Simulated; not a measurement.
# Cl4Ba4H4, PBE: a self-consistent calculation at fixed positions

Program: an electronic-structure code (development build), plane waves with its own PAW datasets. The cell is a slab in vacuum. It was generated, and needn't be a real material.

## Input

Lengths are in Å, energies in eV and positions fractional. Keys for the starting density, mixing and convergence are left out.

```yaml
crystal:
  lattice:
    - [8.56522, 0.0, 0.0]
    - [0.003305, -4.432739, 0.0]
    - [0.0, 0.0, 15.44692]
  atoms:
    - { symbol: Cl, position: [0.424547, 0.269049, 0.209674] }
    - { symbol: Cl, position: [0.122433, 0.251488, 0.472818] }
    - { symbol: Cl, position: [0.322668, 0.709532, 0.024986] }
    - { symbol: Cl, position: [0.032821, 0.793028, 0.291217] }
    - { symbol: Ba, position: [0.077005, 0.215333, 0.123273] }
    - { symbol: Ba, position: [0.795205, 0.27717, 0.367012] }
    - { symbol: Ba, position: [0.620723, 0.76312, 0.13557] }
    - { symbol: Ba, position: [0.344331, 0.729915, 0.370476] }
    - { symbol: H, position: [0.969005, 0.727373, 0.051094] }
    - { symbol: H, position: [0.658335, 0.767781, 0.302146] }
    - { symbol: H, position: [0.775529, 0.281171, 0.194638] }
    - { symbol: H, position: [0.512333, 0.345065, 0.427499] }
kpoints:
  mp_grid: { grid: [2, 4, 1], shift: [0.5, 0.5, 0.0] }
magnetization:
  spin_polarized: false
scf:
  occupations: { method: fermi_dirac }
  lower_state_search: "off"
hamiltonian:
  pseudopotentials: { kind: paw }
  xc: pbe
basis:
  ecutwfc: 420
```

## Result

- Free energy: -28196.1981 eV per cell, -2349.6832 eV per atom (its zero depends on the PAW datasets)
- Energy extrapolated to zero smearing: -28196.1981 eV per cell
- Valence electrons: 72
- k-points at the start of the run: 4
- Spin: not polarised

Electrons near each atom are the smooth valence density's integral over a sphere (radii in Å: Cl 1.28, Ba 1.40, H 0.66). The spheres may overlap, only waves up to 11 Å⁻¹ are summed, and the values aren't ionic charges.

| Atom | Electrons |
|---|---|
| Cl 1 | 6.25 |
| Cl 2 | 6.18 |
| Cl 3 | 6.18 |
| Cl 4 | 6.25 |
| Ba 5 | 7.31 |
| Ba 6 | 7.33 |
| Ba 7 | 7.34 |
| Ba 8 | 7.33 |
| H 9 | 0.60 |
| H 10 | 0.63 |
| H 11 | 0.63 |
| H 12 | 0.63 |

Long-wave Fourier components of the smooth valence density, as the integral over the cell of the density times exp(-iG·r), in electrons:

| h k l | d, Å | Re | Im |
|---|---|---|---|
| 0 0 1 | 15.447 | 0.22 | -45.7 |
| 1 0 0 | 8.565 | 1.03 | -9.77 |
| 0 0 2 | 7.723 | -1.36 | 0.44 |
| 1 0 1 | 7.491 | -6.63 | -0.45 |
| 1 0 -1 | 7.491 | -4.07 | -1.77 |
| 1 0 2 | 5.736 | 2.34 | -5.64 |
| 1 0 -2 | 5.736 | 2.63 | -10.8 |
| 0 0 3 | 5.149 | 0.90 | -14.4 |
| 0 1 0 | 4.433 | -1.45 | 0.05 |
| 1 0 3 | 4.413 | -1.46 | -1.73 |
| 1 0 -3 | 4.413 | 2.25 | 0.01 |
| 2 0 0 | 4.283 | 2.13 | -1.29 |
| 0 1 1 | 4.261 | 0.87 | 8.29 |
| 0 1 -1 | 4.261 | 0.76 | 8.52 |

This state isn't known to be the ground state.
